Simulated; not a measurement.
# Cl4Be2, a composed functional: a self-consistent calculation at fixed positions

Program: an electronic-structure code (development build), plane waves with its own PAW datasets. The cell is a known structure type with other elements put in, then strained and with its atoms displaced. It was generated, and needn't be a real material.

## Input

Lengths are in Å, energies in eV and positions fractional. Keys for the starting density, mixing and convergence are left out.

```yaml
crystal:
  lattice:
    - [0.006795, -0.009801, 5.387389]
    - [5.427372, -0.004278, 0.006827]
    - [2.706292, 5.066249, -2.69948]
  atoms:
    - { symbol: Cl, position: [0.113498, 0.130378, 0.21706] }
    - { symbol: Cl, position: [0.850153, 0.899828, 0.750688] }
    - { symbol: Cl, position: [0.382361, 0.314464, 0.777623] }
    - { symbol: Cl, position: [0.585455, 0.66568, 0.227322] }
    - { symbol: Be, position: [0.266723, 0.997999, 0.003778] }
    - { symbol: Be, position: [0.754394, 0.031009, 0.986189] }
kpoints:
  mp_grid: { grid: [4, 4, 4], shift: [0.0, 0.5, 0.5] }
magnetization:
  spin_polarized: false
scf:
  occupations: { method: fermi_dirac }
  lower_state_search: "off"
hamiltonian:
  pseudopotentials: { kind: paw }
  xc: { exchange: r2scan, correlation: pbe }
basis:
  ecutwfc: 500
```

## Result

- Free energy: -4530.5054 eV per cell, -755.0842 eV per atom (its zero depends on the PAW datasets)
- Energy extrapolated to zero smearing: -4530.5054 eV per cell
- Valence electrons: 32
- k-points at the start of the run: 32
- Spin: not polarised

Electrons near each atom are the smooth valence density's integral over a sphere (radii in Å: Cl 1.28, Be 1.31). The spheres may overlap, only waves up to 11 Å⁻¹ are summed, and the values aren't ionic charges.

| Atom | Electrons |
|---|---|
| Cl 1 | 6.27 |
| Cl 2 | 6.24 |
| Cl 3 | 6.34 |
| Cl 4 | 6.29 |
| Be 5 | 2.15 |
| Be 6 | 1.99 |

Long-wave Fourier components of the smooth valence density, as its integral over the cell times exp(-iG·r), in electrons:

| h k l | d, Å | Re | Im |
|---|---|---|---|
| 0 0 1 | 5.064 | 5.14 | 0.16 |
| 0 1 0 | 4.787 | 5.24 | -1.19 |
| 0 1 1 | 4.780 | 4.46 | 0.29 |
| 1 0 -1 | 4.763 | 1.06 | -0.84 |
| 1 0 0 | 4.749 | -1.46 | -0.01 |
| 1 1 0 | 3.828 | -1.27 | -0.30 |
| 1 -1 -1 | 3.819 | -1.03 | 0.05 |
| 1 1 -1 | 3.059 | 14.0 | 0.63 |
| 1 -1 -2 | 3.051 | -13.9 | -0.58 |
| 1 1 1 | 3.048 | -14.3 | -1.96 |
| 1 -1 0 | 3.047 | 13.2 | 1.72 |
| 0 1 -1 | 2.869 | -0.91 | -1.57 |
| 1 0 -2 | 2.865 | 0.53 | 0.77 |
| 0 1 2 | 2.864 | -0.47 | -0.53 |

This state isn't known to be the ground state.
